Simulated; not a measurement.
# Re4Ba2, a composed functional: a self-consistent calculation at fixed positions

Program: an electronic-structure code (development build), plane waves with its own PAW datasets. The cell is a known structure type with other elements put in, at an estimated volume. It was generated, and needn't be a real material.

## Input

Lengths are in Å, energies in eV and positions fractional. Keys for the starting density, mixing and convergence are left out.

```yaml
crystal:
  lattice:
    - [0.0, 4.66364162, 0.0]
    - [4.66364162, 0.0, 0.0]
    - [2.33182081, 2.33182081, -7.20571338]
  atoms:
    - { symbol: Re, position: [0.41678, 0.41678, 0.16644] }
    - { symbol: Re, position: [0.16678, 0.66678, 0.66644] }
    - { symbol: Re, position: [0.33322, 0.83322, 0.33356] }
    - { symbol: Re, position: [0.58322, 0.58322, 0.83356] }
    - { symbol: Ba, position: [0.0, 0.0, 0.0] }
    - { symbol: Ba, position: [0.75, 0.25, 0.5] }
kpoints:
  mp_grid: { grid: [4, 4, 3], shift: [0.0, 0.0, 0.0] }
magnetization:
  spin_polarized: false
scf:
  occupations: { method: methfessel_paxton, width: 0.1578 }
  lower_state_search: "off"
hamiltonian:
  pseudopotentials: { kind: paw }
  xc: { exchange: r2scan, correlation: pbe }
basis:
  ecutwfc: 500
```

## Result

- Free energy: -55435.5329 eV per cell, -9239.2555 eV per atom (its zero depends on the PAW datasets)
- Energy extrapolated to zero smearing: -55435.5372 eV per cell
- Valence electrons: 80
- k-points at the start of the run: 17
- Spin: not polarised

Electrons near each atom are the smooth valence density's integral over a sphere (radii in Å: Re 1.40, Ba 1.40). The spheres may overlap, only waves up to 11 Å⁻¹ are summed, and the values aren't ionic charges.

| Atom | Electrons |
|---|---|
| Re 1 | 13.74 |
| Re 2 | 13.74 |
| Re 3 | 13.74 |
| Re 4 | 13.74 |
| Ba 5 | 7.45 |
| Ba 6 | 7.45 |

Long-wave Fourier components of the smooth valence density, as its integral over the cell times exp(-iG·r), in electrons:

| h k l | d, Å | Re | Im |
|---|---|---|---|
| 0 1 0 | 4.437 | -13.6 | 13.6 |
| 0 1 1 | 4.437 | -13.6 | -13.6 |
| 1 0 0 | 4.437 | -13.6 | -13.6 |
| 1 0 1 | 4.437 | -13.6 | 13.6 |
| 0 0 2 | 3.603 | -10.3 | 0.00 |
| 0 1 2 | 3.346 | 3.94 | -3.94 |
| 0 1 -1 | 3.346 | 3.95 | 3.95 |
| 1 0 2 | 3.346 | 3.94 | 3.94 |
| 1 0 -1 | 3.346 | 3.95 | -3.95 |
| 1 1 0 | 2.999 | 23.4 | 0.00 |
| 1 1 2 | 2.999 | 23.4 | 0.00 |
| 1 -1 1 | 2.999 | 23.4 | 0.00 |
| 1 -1 -1 | 2.999 | 23.4 | 0.00 |
| 0 1 3 | 2.452 | 13.2 | 13.2 |

This state isn't known to be the ground state.
